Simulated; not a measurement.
# Os2Sb4, PBE: a self-consistent calculation at fixed positions

Program: an electronic-structure code (development build), plane waves with its own PAW datasets. The cell is strained, with displaced atoms. It was generated, and needn't be a real material.

## Input

Lengths are in Å, energies in eV and positions fractional. Keys for the starting density, mixing and convergence are left out.

```yaml
crystal:
  lattice:
    - [5.833554, 0.055952, -0.066179]
    - [0.06298, 6.47778, 0.036366]
    - [-0.035767, 0.017461, 3.11784]
  atoms:
    - { symbol: Os, position: [0.997049, 0.017162, 0.98788] }
    - { symbol: Os, position: [0.581001, 0.485426, 0.516608] }
    - { symbol: Sb, position: [0.235826, 0.338632, 0.002456] }
    - { symbol: Sb, position: [0.82367, 0.623058, 0.005167] }
    - { symbol: Sb, position: [0.696698, 0.148496, 0.488662] }
    - { symbol: Sb, position: [0.303832, 0.864782, 0.481369] }
kpoints:
  mp_grid: { grid: [3, 3, 6], shift: [0.5, 0.5, 0.5] }
magnetization:
  spin_polarized: false
scf:
  occupations: { method: fermi_dirac }
  lower_state_search: "off"
hamiltonian:
  pseudopotentials: { kind: paw }
  xc: pbe
basis:
  ecutwfc: 420
```

## Result

- Free energy: -48702.4657 eV per cell, -8117.0776 eV per atom (its zero depends on the PAW datasets)
- Energy extrapolated to zero smearing: -48702.4415 eV per cell
- Valence electrons: 92
- k-points at the start of the run: 27
- Spin: not polarised

Electrons near each atom are the smooth valence density's integral over a sphere (radii in Å: Os 1.40, Sb 1.40). The spheres may overlap, only waves up to 11 Å⁻¹ are summed, and the values aren't ionic charges.

| Atom | Electrons |
|---|---|
| Os 1 | 15.33 |
| Os 2 | 15.69 |
| Sb 3 | 13.31 |
| Sb 4 | 13.77 |
| Sb 5 | 13.78 |
| Sb 6 | 13.33 |

Long-wave Fourier components of the smooth valence density, as its integral over the cell times exp(-iG·r), in electrons:

| h k l | d, Å | Re | Im |
|---|---|---|---|
| 0 1 0 | 6.477 | 0.12 | -5.45 |
| 1 0 0 | 5.832 | 0.18 | 5.72 |
| 1 1 0 | 4.376 | 14.3 | -5.20 |
| 1 -1 0 | 4.292 | 13.0 | -10.1 |
| 0 2 0 | 3.238 | 11.4 | -0.96 |
| 0 0 1 | 3.117 | 0.06 | -0.42 |
| 2 0 0 | 2.916 | -13.8 | -1.86 |
| 1 2 0 | 2.855 | 31.9 | 0.43 |
| 0 1 1 | 2.821 | -3.47 | -1.92 |
| 1 -2 0 | 2.808 | -27.6 | 13.2 |
| 0 1 -1 | 2.796 | -4.47 | 0.07 |
| 1 0 -1 | 2.776 | 26.5 | -5.17 |
| 1 0 1 | 2.723 | 24.6 | -4.56 |
| 2 1 0 | 2.678 | -10.5 | 6.10 |

This state isn't known to be the ground state.
